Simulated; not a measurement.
# Se2NdCs, a composed functional: a self-consistent calculation at fixed positions

Program: an electronic-structure code (development build), plane waves with its own PAW datasets. The cell is a known structure type with other elements put in, at an estimated volume. It was generated, and needn't be a real material.

## Input

Lengths are in Å, energies in eV and positions fractional. Keys for the starting density, mixing and convergence are left out.

```yaml
crystal:
  lattice:
    - [2.166605, 3.752665, 0.0]
    - [-2.166605, 3.752665, 0.0]
    - [0.0, -2.501777, 7.908451]
  atoms:
    - { symbol: Se, position: [0.23382, 0.23382, 0.70146] }
    - { symbol: Se, position: [0.76618, 0.76618, 0.29854] }
    - { symbol: Nd, position: [0.5, 0.5, 0.5] }
    - { symbol: Cs, position: [0.0, 0.0, 0.0] }
kpoints:
  mp_grid: { grid: [5, 5, 3], shift: [0.0, 0.0, 0.5] }
magnetization:
  spin_polarized: false
scf:
  occupations: { method: fermi_dirac }
  lower_state_search: "off"
hamiltonian:
  pseudopotentials: { kind: paw }
  xc: { exchange: slater, correlation: vwn5 }
basis:
  ecutwfc: 420
```

## Result

- Free energy: -23422.7323 eV per cell, -5855.6831 eV per atom (its zero depends on the PAW datasets)
- Energy extrapolated to zero smearing: -23422.3983 eV per cell
- Valence electrons: 55
- k-points at the start of the run: 24
- Spin: not polarised

Electrons near each atom are the smooth valence density's integral over a sphere (radii in Å: Se 1.40, Nd 1.40, Cs 1.40). The spheres may overlap, only waves up to 11 Å⁻¹ are summed, and the values aren't ionic charges.

| Atom | Electrons |
|---|---|
| Se 1 | 15.07 |
| Se 2 | 15.07 |
| Nd 3 | 11.46 |
| Cs 4 | 6.70 |

Long-wave Fourier components of the smooth valence density, as its integral over the cell times exp(-iG·r), in electrons:

| h k l | d, Å | Re | Im |
|---|---|---|---|
| 0 0 1 | 7.909 | -13.8 | 0.00 |
| 0 0 2 | 3.954 | -7.64 | 0.00 |
| 0 1 0 | 3.707 | -1.35 | 0.00 |
| 1 0 0 | 3.707 | -1.35 | 0.00 |
| 1 1 -1 | 3.707 | -1.35 | 0.00 |
| 0 1 -1 | 3.578 | -11.8 | 0.00 |
| 1 0 -1 | 3.578 | -11.8 | 0.00 |
| 1 1 0 | 3.578 | -11.8 | 0.00 |
| 0 1 1 | 3.171 | 31.2 | 0.00 |
| 1 1 -2 | 3.171 | 31.2 | 0.00 |
| 1 0 1 | 3.171 | 31.2 | 0.00 |
| 0 1 -2 | 2.943 | 6.98 | 0.00 |
| 1 0 -2 | 2.943 | 6.98 | 0.00 |
| 1 1 1 | 2.943 | 6.98 | 0.00 |

This state isn't known to be the ground state.
